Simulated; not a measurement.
# Sr4Cu6S4O4, PBE: a self-consistent calculation at fixed positions

Program: an electronic-structure code (development build), plane waves with its own PAW datasets. The cell is a slab in vacuum. It was generated, and needn't be a real material.

## Input

Lengths are in Å, energies in eV and positions fractional. Keys for the starting density, mixing and convergence are left out.

```yaml
crystal:
  lattice:
    - [3.884898, 0.0, 0.0]
    - [-0.031201, 3.673894, 0.0]
    - [0.0, 0.0, 25.71569]
  atoms:
    - { symbol: Sr, position: [0.703419, 0.720755, 0.084299] }
    - { symbol: Sr, position: [0.172912, 0.250281, 0.438593] }
    - { symbol: Sr, position: [0.703539, 0.735644, 0.215807] }
    - { symbol: Sr, position: [0.168156, 0.271658, 0.570657] }
    - { symbol: Cu, position: [0.199254, 0.228602, 0.149968] }
    - { symbol: Cu, position: [0.665932, 0.772283, 0.502698] }
    - { symbol: S, position: [0.211074, 0.218508, 0.028814] }
    - { symbol: S, position: [0.680008, 0.751071, 0.382731] }
    - { symbol: S, position: [0.190285, 0.235905, 0.269022] }
    - { symbol: S, position: [0.664727, 0.774052, 0.623532] }
    - { symbol: Cu, position: [0.678686, 0.236547, 0.32515] }
    - { symbol: Cu, position: [0.165539, 0.77516, 0.679169] }
    - { symbol: Cu, position: [0.174866, 0.743775, 0.325179] }
    - { symbol: Cu, position: [0.658827, 0.297892, 0.6804] }
    - { symbol: O, position: [0.196757, 0.728104, 0.148008] }
    - { symbol: O, position: [0.676217, 0.27283, 0.503905] }
    - { symbol: O, position: [0.686822, 0.229182, 0.151275] }
    - { symbol: O, position: [0.170074, 0.779306, 0.504435] }
kpoints:
  mp_grid: { grid: [5, 5, 1], shift: [0.0, 0.0, 0.0] }
magnetization:
  spin_polarized: false
scf:
  occupations: { method: fermi_dirac }
  lower_state_search: "off"
hamiltonian:
  pseudopotentials: { kind: paw }
  xc: pbe
basis:
  ecutwfc: 420
```

## Result

- Free energy: -59815.3964 eV per cell, -3323.0776 eV per atom (its zero depends on the PAW datasets)
- Energy extrapolated to zero smearing: -59815.2666 eV per cell
- Valence electrons: 202
- k-points at the start of the run: 13
- Spin: not polarised

Electrons near each atom are the smooth valence density's integral over a sphere (radii in Å: Sr 1.40, Cu 1.40, S 1.32, O 0.95). The spheres may overlap, only waves up to 11 Å⁻¹ are summed, and the values aren't ionic charges.

| Atom | Electrons |
|---|---|
| Sr 1 | 8.18 |
| Sr 2 | 8.16 |
| Sr 3 | 8.19 |
| Sr 4 | 8.17 |
| Cu 5 | 19.57 |
| Cu 6 | 19.60 |
| S 7 | 5.10 |
| S 8 | 5.51 |
| S 9 | 5.53 |
| S 10 | 5.51 |
| Cu 11 | 18.80 |
| Cu 12 | 18.42 |
| Cu 13 | 18.80 |
| Cu 14 | 18.48 |
| O 15 | 5.75 |
| O 16 | 5.75 |
| O 17 | 5.71 |
| O 18 | 5.71 |

Long-wave Fourier components of the smooth valence density, as its integral over the cell times exp(-iG·r), in electrons:

| h k l | d, Å | Re | Im |
|---|---|---|---|
| 0 0 1 | 25.716 | -56.9 | -44.7 |
| 0 0 2 | 12.858 | -15.2 | -42.4 |
| 0 0 3 | 8.572 | 15.7 | -10.2 |
| 0 0 4 | 6.429 | -14.6 | 10.2 |
| 0 0 5 | 5.143 | -65.3 | 19.0 |
| 0 0 6 | 4.286 | 87.7 | 2.06 |
| 1 0 0 | 3.885 | -2.27 | -1.16 |
| 1 0 1 | 3.841 | -0.47 | -18.3 |
| 1 0 -1 | 3.841 | 13.9 | -10.9 |
| 1 0 2 | 3.719 | -13.3 | 7.77 |
| 1 0 -2 | 3.719 | 3.19 | 10.6 |
| 0 1 0 | 3.674 | 2.14 | 0.42 |
| 0 0 7 | 3.674 | -4.46 | -2.84 |
| 0 1 1 | 3.637 | -9.22 | -19.9 |

This state isn't known to be the ground state.
